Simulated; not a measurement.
# Ir3PrB2, BLYP: a self-consistent calculation at fixed positions

Program: an electronic-structure code (development build), plane waves with its own PAW datasets. The cell matches entry 1510724 of the Crystallography Open Database, at 1.042 times its volume per atom.

## Input

Lengths are in Å, energies in eV and positions fractional. Keys for the starting density, mixing and convergence are left out.

```yaml
crystal:
  lattice:
    - [2.793658, 4.838755, 0.0]
    - [-2.793658, 4.838755, 0.0]
    - [0.0, 0.0, 3.146357]
  atoms:
    - { symbol: Ir, position: [0.5, 0.5, 0.5] }
    - { symbol: Ir, position: [0.5, 0.0, 0.5] }
    - { symbol: Ir, position: [0.0, 0.5, 0.5] }
    - { symbol: Pr, position: [0.0, 0.0, 0.0] }
    - { symbol: B, position: [0.3333, 0.3334, 0.0] }
    - { symbol: B, position: [0.6666, 0.6667, 0.0] }
kpoints:
  mp_grid: { grid: [4, 4, 6], shift: [0.0, 0.0, 0.5] }
magnetization:
  spin_polarized: false
scf:
  occupations: { method: gaussian, width: 0.2644 }
  lower_state_search: "off"
hamiltonian:
  pseudopotentials: { kind: paw }
  xc: blyp
basis:
  ecutwfc: 420
```

## Result

- Free energy: -43152.1868 eV per cell, -7192.0311 eV per atom (its zero depends on the PAW datasets)
- Energy extrapolated to zero smearing: -43151.9713 eV per cell
- Valence electrons: 70
- k-points at the start of the run: 21
- Spin: not polarised

Electrons near each atom are the smooth valence density's integral over a sphere (radii in Å: Ir 1.40, Pr 1.40, B 1.15). The spheres may overlap, only waves up to 11 Å⁻¹ are summed, and the values aren't ionic charges.

| Atom | Electrons |
|---|---|
| Ir 1 | 16.22 |
| Ir 2 | 16.22 |
| Ir 3 | 16.22 |
| Pr 4 | 10.53 |
| B 5 | 3.06 |
| B 6 | 3.06 |

Long-wave Fourier components of the smooth valence density, as the integral over the cell of the density times exp(-iG·r), in electrons:

| h k l | d, Å | Re | Im |
|---|---|---|---|
| 0 1 0 | 4.839 | -6.78 | 0.00 |
| 1 0 0 | 4.839 | -6.78 | 0.00 |
| 1 1 0 | 4.839 | -6.78 | 0.00 |
| 0 0 1 | 3.146 | -22.3 | 0.00 |
| 1 -1 0 | 2.794 | -1.99 | 0.00 |
| 1 2 0 | 2.794 | -1.99 | 0.00 |
| 2 1 0 | 2.794 | -1.99 | 0.00 |
| 0 1 1 | 2.638 | 12.1 | 0.00 |
| 0 1 -1 | 2.638 | 12.1 | 0.00 |
| 1 0 1 | 2.638 | 12.1 | 0.00 |
| 1 0 -1 | 2.638 | 12.1 | 0.00 |
| 1 1 1 | 2.638 | 12.1 | 0.00 |
| 1 1 -1 | 2.638 | 12.1 | 0.00 |
| 0 2 0 | 2.419 | 26.1 | 0.00 |

This state isn't known to be the ground state. Spin polarisation was switched off, and a magnetic state may lie much lower.
